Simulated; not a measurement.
# Br8IrPb3, PBE: a self-consistent calculation at fixed positions

Program: an electronic-structure code (development build), plane waves with its own PAW datasets. The cell is a crystal's, with a point defect. It was generated, and needn't be a real material.

## Input

Lengths are in Å, energies in eV and positions fractional. Keys for the starting density, mixing and convergence are left out.

```yaml
crystal:
  lattice:
    - [7.814306, 0.013715, 0.023241]
    - [0.016236, 9.276956, 0.007553]
    - [0.013646, 0.003747, 4.582464]
  atoms:
    - { symbol: Br, position: [0.848067, 0.074937, 0.282101] }
    - { symbol: Br, position: [0.135503, 0.926174, 0.719419] }
    - { symbol: Br, position: [0.368493, 0.416143, 0.249898] }
    - { symbol: Br, position: [0.631003, 0.592421, 0.740442] }
    - { symbol: Br, position: [0.491996, 0.840188, 0.226878] }
    - { symbol: Br, position: [0.509648, 0.16196, 0.77066] }
    - { symbol: Br, position: [0.972694, 0.656257, 0.207723] }
    - { symbol: Br, position: [0.030909, 0.343996, 0.742899] }
    - { symbol: Ir, position: [0.268288, 0.085838, 0.254853] }
    - { symbol: Pb, position: [0.725571, 0.906897, 0.768394] }
    - { symbol: Pb, position: [0.779164, 0.42125, 0.279039] }
    - { symbol: Pb, position: [0.231349, 0.572299, 0.74014] }
kpoints:
  mp_grid: { grid: [3, 2, 4], shift: [0.0, 0.5, 0.0] }
magnetization:
  spin_polarized: false
scf:
  occupations: { method: fermi_dirac }
  lower_state_search: "off"
hamiltonian:
  pseudopotentials: { kind: paw }
  xc: pbe
basis:
  ecutwfc: 420
```

## Result

- Free energy: -69923.3546 eV per cell, -5826.9462 eV per atom (its zero depends on the PAW datasets)
- Energy extrapolated to zero smearing: -69923.2297 eV per cell
- Valence electrons: 115
- k-points at the start of the run: 12
- Spin: not polarised

Electrons near each atom are the smooth valence density's integral over a sphere (radii in Å: Br 1.40, Ir 1.40, Pb 1.40). The spheres may overlap, only waves up to 11 Å⁻¹ are summed, and the values aren't ionic charges.

| Atom | Electrons |
|---|---|
| Br 1 | 6.08 |
| Br 2 | 5.97 |
| Br 3 | 6.09 |
| Br 4 | 6.12 |
| Br 5 | 6.04 |
| Br 6 | 5.98 |
| Br 7 | 6.13 |
| Br 8 | 6.13 |
| Ir 9 | 15.30 |
| Pb 10 | 11.87 |
| Pb 11 | 11.87 |
| Pb 12 | 11.90 |

Long-wave Fourier components of the smooth valence density, as its integral over the cell times exp(-iG·r), in electrons:

| h k l | d, Å | Re | Im |
|---|---|---|---|
| 0 1 0 | 9.277 | 1.81 | -1.36 |
| 1 0 0 | 7.814 | -0.90 | -2.98 |
| 1 1 0 | 5.987 | -10.2 | -2.59 |
| 1 -1 0 | 5.966 | -0.47 | -1.64 |
| 0 2 0 | 4.638 | 24.5 | -2.06 |
| 0 0 1 | 4.582 | -1.52 | -2.82 |
| 0 1 1 | 4.111 | -12.9 | -0.74 |
| 0 1 -1 | 4.106 | 15.8 | 5.57 |
| 1 2 0 | 3.995 | -20.2 | -2.17 |
| 1 -2 0 | 3.983 | 23.0 | -3.75 |
| 1 0 1 | 3.963 | -3.26 | 0.17 |
| 1 0 -1 | 3.943 | 0.11 | 0.46 |
| 2 0 0 | 3.907 | -24.9 | 0.73 |
| 1 1 1 | 3.649 | -26.3 | 4.20 |

This state isn't known to be the ground state.
